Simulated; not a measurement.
# Se2In, a composed functional: a self-consistent calculation at fixed positions

Program: an electronic-structure code (development build), plane waves with its own PAW datasets. The cell is a known structure type with other elements put in, then strained and with its atoms displaced. It was generated, and needn't be a real material.

## Input

Lengths are in Å, energies in eV and positions fractional. Keys for the starting density, mixing and convergence are left out.

```yaml
crystal:
  lattice:
    - [3.534343, 0.029864, -0.007432]
    - [-1.741308, 2.907936, 0.015979]
    - [-0.013588, 0.02589, 6.445781]
  atoms:
    - { symbol: Se, position: [0.321878, 0.646792, 0.252147] }
    - { symbol: Se, position: [0.646463, 0.329374, 0.75232] }
    - { symbol: In, position: [0.997798, 0.021144, 0.992138] }
kpoints:
  mp_grid: { grid: [6, 6, 3], shift: [0.5, 0.0, 0.0] }
magnetization:
  spin_polarized: false
scf:
  occupations: { method: fermi_dirac }
  lower_state_search: "off"
hamiltonian:
  pseudopotentials: { kind: paw }
  xc: { exchange: rpw86, correlation: pbe }
basis:
  ecutwfc: 420
```

## Result

- Free energy: -16650.3994 eV per cell, -5550.1331 eV per atom (its zero depends on the PAW datasets)
- Energy extrapolated to zero smearing: -16650.3717 eV per cell
- Valence electrons: 45
- k-points at the start of the run: 54
- Spin: not polarised

Electrons near each atom are the smooth valence density's integral over a sphere (radii in Å: Se 1.40, In 1.40). The spheres may overlap, only waves up to 11 Å⁻¹ are summed, and the values aren't ionic charges.

| Atom | Electrons |
|---|---|
| Se 1 | 15.05 |
| Se 2 | 15.15 |
| In 3 | 11.86 |

Long-wave Fourier components of the smooth valence density, as its integral over the cell times exp(-iG·r), in electrons:

| h k l | d, Å | Re | Im |
|---|---|---|---|
| 0 0 1 | 6.446 | 11.2 | 0.56 |
| 0 0 2 | 3.223 | -14.7 | 1.43 |
| 1 0 0 | 3.048 | -3.84 | -1.03 |
| 1 -1 0 | 3.001 | -1.95 | 0.86 |
| 0 1 0 | 2.922 | -4.32 | -1.87 |
| 1 0 1 | 2.756 | -10.6 | -1.07 |
| 1 0 -1 | 2.755 | 24.4 | 1.74 |
| 1 -1 -1 | 2.729 | -11.6 | -0.03 |
| 1 -1 1 | 2.712 | 25.1 | 1.53 |
| 0 1 1 | 2.670 | 23.6 | 0.45 |
| 0 1 -1 | 2.653 | -10.2 | -2.72 |
| 1 0 2 | 2.215 | 14.3 | 1.24 |
| 1 0 -2 | 2.214 | 14.5 | 0.67 |
| 1 -1 -2 | 2.205 | 12.7 | 0.65 |

This state isn't known to be the ground state.
